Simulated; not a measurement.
# SbBr6Rb2, r2SCAN with spin-orbit coupling: a self-consistent calculation at fixed positions

Program: an electronic-structure code (development build), plane waves with its own PAW datasets. The cell is a known structure type with other elements put in, then strained and with its atoms displaced. It was generated, and needn't be a real material.

## Input

Lengths are in Å, energies in eV and positions fractional. Keys for the starting density, mixing and convergence are left out.

```yaml
crystal:
  lattice:
    - [0.001693, 5.202355, 4.992733]
    - [5.248524, 0.068569, 4.925857]
    - [5.318847, 5.205803, -0.001755]
  atoms:
    - { symbol: Sb, position: [0.029436, 0.990834, 0.983201] }
    - { symbol: Br, position: [0.781376, 0.243534, 0.214801] }
    - { symbol: Br, position: [0.242452, 0.788808, 0.225841] }
    - { symbol: Br, position: [0.263583, 0.786192, 0.720976] }
    - { symbol: Br, position: [0.726245, 0.250379, 0.79104] }
    - { symbol: Br, position: [0.244339, 0.262649, 0.777683] }
    - { symbol: Br, position: [0.762865, 0.754674, 0.282629] }
    - { symbol: Rb, position: [0.27023, 0.237491, 0.224285] }
    - { symbol: Rb, position: [0.725676, 0.760762, 0.729675] }
kpoints:
  mp_grid: { grid: [3, 3, 3], shift: [0.5, 0.5, 0.0] }
magnetization:
  noncollinear: true
  spin_orbit: true
scf:
  occupations: { method: fermi_dirac }
hamiltonian:
  pseudopotentials: { kind: paw_fr }
  xc: r2scan
basis:
  ecutwfc: 500
```

## Result

- Free energy: -29781.9792 eV per cell, -3309.1088 eV per atom (its zero depends on the PAW datasets)
- Energy extrapolated to zero smearing: -29781.9376 eV per cell
- Valence electrons: 75
- k-points at the start of the run: 14
- Spin: spinor wavefunctions, with every site's spin moment under 0.01 μB

Electrons near each atom are the smooth valence density's integral over a sphere (radii in Å: Sb 1.40, Br 1.40, Rb 1.40). The spheres may overlap, only waves up to 11 Å⁻¹ are summed, and the values aren't ionic charges.

| Atom | Electrons |
|---|---|
| Sb 1 | 13.38 |
| Br 2 | 6.20 |
| Br 3 | 6.27 |
| Br 4 | 6.19 |
| Br 5 | 6.17 |
| Br 6 | 6.23 |
| Br 7 | 6.19 |
| Rb 8 | 7.47 |
| Rb 9 | 7.47 |

Long-wave Fourier components of the smooth valence density, as its integral over the cell times exp(-iG·r), in electrons:

| h k l | d, Å | Re | Im |
|---|---|---|---|
| 0 0 1 | 5.953 | 15.1 | 1.25 |
| 1 0 0 | 5.952 | 11.1 | -2.32 |
| 1 1 1 | 5.952 | 15.3 | -0.40 |
| 0 1 0 | 5.847 | 16.1 | 0.30 |
| 0 1 1 | 5.282 | 9.08 | -5.58 |
| 1 0 1 | 5.169 | 9.35 | -5.05 |
| 1 1 0 | 4.960 | 8.59 | -3.57 |
| 1 1 2 | 3.720 | 11.7 | 0.28 |
| 1 -1 0 | 3.669 | 12.3 | -3.48 |
| 1 0 -1 | 3.640 | 12.1 | -1.79 |
| 2 1 1 | 3.602 | 12.1 | 0.41 |
| 1 2 1 | 3.591 | 12.8 | 3.95 |
| 0 1 -1 | 3.556 | 12.4 | -4.55 |
| 0 1 2 | 3.180 | 8.59 | 1.34 |

This state isn't known to be the ground state.
